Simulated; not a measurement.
# CuSb, PBE +U: a self-consistent calculation at fixed positions

Program: an electronic-structure code (development build), plane waves with its own PAW datasets. The cell is a known structure type with other elements put in, at an estimated volume. It was generated, and needn't be a real material.

## Input

Lengths are in Å, energies in eV and positions fractional. Keys for the starting density, mixing and convergence are left out.

```yaml
crystal:
  lattice:
    - [0.0, 2.72122543, 2.72122543]
    - [2.72122543, 0.0, 2.72122543]
    - [2.72122543, 2.72122543, 0.0]
  atoms:
    - { symbol: Cu, position: [0.0, 0.0, 0.0], spin: 2.0 }
    - { symbol: Sb, position: [0.5, 0.5, 0.5] }
kpoints:
  mp_grid: { grid: [6, 6, 6], shift: [0.0, 0.0, 0.0] }
magnetization:
  spin_polarized: true
scf:
  occupations: { method: fermi_dirac, width: 0.0445 }
hamiltonian:
  pseudopotentials: { kind: paw }
  xc: pbe
  hubbard:
    projectors: all-electron-ortho-atomic
    sites: [{ species: Cu, l: d, u_eff: 3.97 }]
basis:
  ecutwfc: 420
```

## Result

- Free energy: -13108.8714 eV per cell, -6554.4357 eV per atom (its zero depends on the PAW datasets)
- Energy extrapolated to zero smearing: -13108.8674 eV per cell
- Valence electrons: 34
- k-points at the start of the run: 16
- Spin: collinear, with every site's spin moment under 0.01 μB

Electrons near each atom are the smooth valence density's integral over a sphere (radii in Å: Cu 1.40, Sb 1.40). The spheres may overlap, only waves up to 11 Å⁻¹ are summed, and the values aren't ionic charges.

| Atom | Electrons |
|---|---|
| Cu 1 | 18.56 |
| Sb 2 | 13.12 |

Eigenvalues of the Hubbard occupation matrices (spin up; spin down):

- Cu 1 3d: 0.96 0.96 0.99 0.99 0.99; 0.96 0.96 0.99 0.99 0.99

Long-wave Fourier components of the smooth valence density, as its integral over the cell times exp(-iG·r), in electrons:

| h k l | d, Å | Re | Im |
|---|---|---|---|
| 0 0 1 | 3.142 | 5.71 | 0.00 |
| 0 1 0 | 3.142 | 5.71 | 0.00 |
| 1 0 0 | 3.142 | 5.71 | 0.00 |
| 1 1 1 | 3.142 | 5.71 | 0.00 |
| 0 1 1 | 2.721 | 22.0 | 0.00 |
| 1 0 1 | 2.721 | 22.0 | 0.00 |
| 1 1 0 | 2.721 | 22.0 | 0.00 |
| 0 1 -1 | 1.924 | 16.6 | 0.00 |
| 1 0 -1 | 1.924 | 16.6 | 0.00 |
| 1 1 2 | 1.924 | 16.6 | 0.00 |
| 1 2 1 | 1.924 | 16.6 | 0.00 |
| 1 -1 0 | 1.924 | 16.6 | 0.00 |
| 2 1 1 | 1.924 | 16.6 | 0.00 |
| 0 1 2 | 1.641 | 5.01 | 0.00 |

This state isn't known to be the ground state.
